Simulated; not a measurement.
# K4PbCd2, r2SCAN: a self-consistent calculation at fixed positions

Program: an electronic-structure code (development build), plane waves with its own PAW datasets. The cell is a crystal's, with a point defect. It was generated, and needn't be a real material.

## Input

Lengths are in Å, energies in eV and positions fractional. Keys for the starting density, mixing and convergence are left out.

```yaml
crystal:
  lattice:
    - [-6.534253, 0.001735, 0.032173]
    - [-0.026132, -4.369119, 5.635663]
    - [-0.028444, 4.385705, 5.648686]
  atoms:
    - { symbol: K, position: [0.759242, 0.334837, 0.00286] }
    - { symbol: K, position: [0.246226, 0.018731, 0.319089] }
    - { symbol: K, position: [0.736942, 0.967586, 0.675815] }
    - { symbol: K, position: [0.252352, 0.688391, 0.96667] }
    - { symbol: Pb, position: [0.25814, 0.237837, 0.765646] }
    - { symbol: Cd, position: [0.008388, 0.507333, 0.494813] }
    - { symbol: Cd, position: [0.497825, 0.487466, 0.473956] }
kpoints:
  mp_grid: { grid: [3, 3, 3], shift: [0.0, 0.5, 0.5] }
magnetization:
  spin_polarized: false
scf:
  occupations: { method: fermi_dirac }
  lower_state_search: "off"
hamiltonian:
  pseudopotentials: { kind: paw }
  xc: r2scan
basis:
  ecutwfc: 500
```

## Result

- Free energy: -34627.5332 eV per cell, -4946.7905 eV per atom (its zero depends on the PAW datasets)
- Energy extrapolated to zero smearing: -34627.4653 eV per cell
- Valence electrons: 90
- k-points at the start of the run: 14
- Spin: not polarised

Electrons near each atom are the smooth valence density's integral over a sphere (radii in Å: K 1.40, Pb 1.40, Cd 1.40). The spheres may overlap, only waves up to 11 Å⁻¹ are summed, and the values aren't ionic charges.

| Atom | Electrons |
|---|---|
| K 1 | 7.81 |
| K 2 | 7.81 |
| K 3 | 7.81 |
| K 4 | 7.81 |
| Pb 5 | 12.09 |
| Cd 6 | 18.64 |
| Cd 7 | 18.65 |

Long-wave Fourier components of the smooth valence density, as its integral over the cell times exp(-iG·r), in electrons:

| h k l | d, Å | Re | Im |
|---|---|---|---|
| 0 0 1 | 6.927 | -26.8 | 10.0 |
| 0 1 0 | 6.907 | -27.5 | -11.8 |
| 1 0 0 | 6.534 | -0.77 | -13.5 |
| 0 1 1 | 5.642 | 30.6 | 3.10 |
| 1 0 1 | 4.768 | 0.23 | 0.90 |
| 1 1 0 | 4.760 | -1.37 | 1.30 |
| 1 0 -1 | 4.738 | 0.16 | -1.12 |
| 1 -1 0 | 4.734 | 0.21 | -2.92 |
| 0 1 -1 | 4.377 | 14.3 | -4.04 |
| 1 1 1 | 4.291 | 0.15 | -16.5 |
| 1 -1 -1 | 4.250 | -0.06 | -6.25 |
| 1 -1 1 | 3.638 | -19.9 | 5.85 |
| 1 1 -1 | 3.636 | 20.7 | 6.62 |
| 0 0 2 | 3.463 | 23.8 | 9.24 |

This state isn't known to be the ground state.
